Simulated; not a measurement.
# CuSnB2O6Pb4Y2, r2SCAN: a self-consistent calculation at fixed positions

Program: an electronic-structure code (development build), plane waves with its own PAW datasets. The cell is a stack of two films. It was generated, and needn't be a real material.

## Input

Lengths are in Å, energies in eV and positions fractional. Keys for the starting density, mixing and convergence are left out.

```yaml
crystal:
  lattice:
    - [5.238741, 0.005413, -0.007467]
    - [-0.995417, -4.467596, 0.015245]
    - [-0.018077, -0.039429, 12.728448]
  atoms:
    - { symbol: Cu, position: [0.028964, 0.116004, 0.219728] }
    - { symbol: Sn, position: [0.61253, 0.442104, 0.037276] }
    - { symbol: B, position: [0.695795, 0.489485, 0.309786] }
    - { symbol: B, position: [0.351062, 0.781858, 0.138023] }
    - { symbol: O, position: [0.853614, 0.891654, 0.056632] }
    - { symbol: O, position: [0.723823, 0.789564, 0.307634] }
    - { symbol: O, position: [0.781124, 0.360501, 0.196877] }
    - { symbol: O, position: [0.398119, 0.013934, 0.042811] }
    - { symbol: O, position: [0.349504, 0.522876, 0.132021] }
    - { symbol: O, position: [0.27847, 0.94557, 0.233709] }
    - { symbol: Pb, position: [0.236611, 0.769178, 0.669635] }
    - { symbol: Pb, position: [0.265658, 0.278478, 0.50994] }
    - { symbol: "Y", position: [0.728634, 0.794906, 0.469099] }
    - { symbol: "Y", position: [0.743708, 0.278677, 0.69297] }
    - { symbol: Pb, position: [0.728815, 0.755155, 0.868177] }
    - { symbol: Pb, position: [0.224664, 0.279689, 0.880938] }
kpoints:
  mp_grid: { grid: [4, 4, 2], shift: [0.0, 0.0, 0.0] }
magnetization:
  spin_polarized: false
scf:
  occupations: { method: fermi_dirac, width: 0.0814 }
  lower_state_search: "off"
hamiltonian:
  pseudopotentials: { kind: paw }
  xc: r2scan
basis:
  ecutwfc: 500
```

## Result

- Free energy: -71792.1767 eV per cell, -4487.0110 eV per atom (its zero depends on the PAW datasets)
- Energy extrapolated to zero smearing: -71792.0941 eV per cell
- Valence electrons: 153
- k-points at the start of the run: 20
- Spin: not polarised

Electrons near each atom are the smooth valence density's integral over a sphere (radii in Å: Cu 1.40, Sn 1.40, B 1.15, O 0.95, Pb 1.40, Y 1.40). The spheres may overlap, only waves up to 11 Å⁻¹ are summed, and the values aren't ionic charges.

| Atom | Electrons |
|---|---|
| Cu 1 | 19.19 |
| Sn 2 | 12.62 |
| B 3 | 3.61 |
| B 4 | 5.08 |
| O 5 | 5.48 |
| O 6 | 5.89 |
| O 7 | 5.67 |
| O 8 | 5.74 |
| O 9 | 6.14 |
| O 10 | 5.83 |
| Pb 11 | 12.17 |
| Pb 12 | 12.13 |
| Y 13 | 8.98 |
| Y 14 | 8.85 |
| Pb 15 | 12.17 |
| Pb 16 | 12.01 |

Long-wave Fourier components of the smooth valence density, as its integral over the cell times exp(-iG·r), in electrons:

| h k l | d, Å | Re | Im |
|---|---|---|---|
| 0 0 1 | 12.728 | 18.3 | -12.0 |
| 0 0 2 | 6.364 | -6.66 | -16.3 |
| 1 0 0 | 5.112 | -0.07 | 0.65 |
| 1 0 -1 | 4.746 | -10.7 | 15.6 |
| 1 0 1 | 4.742 | -1.20 | -2.24 |
| 0 1 0 | 4.466 | 6.72 | -6.40 |
| 0 0 3 | 4.243 | -13.7 | 13.5 |
| 0 1 1 | 4.223 | -9.88 | -15.7 |
| 0 1 -1 | 4.206 | 3.86 | 8.23 |
| 1 0 -2 | 3.988 | -10.2 | 1.19 |
| 1 0 2 | 3.983 | -35.2 | 0.39 |
| 1 -1 0 | 3.800 | 35.6 | 0.92 |
| 0 1 2 | 3.667 | -19.2 | 0.62 |
| 1 -1 -1 | 3.647 | 5.51 | 10.2 |

This state isn't known to be the ground state.
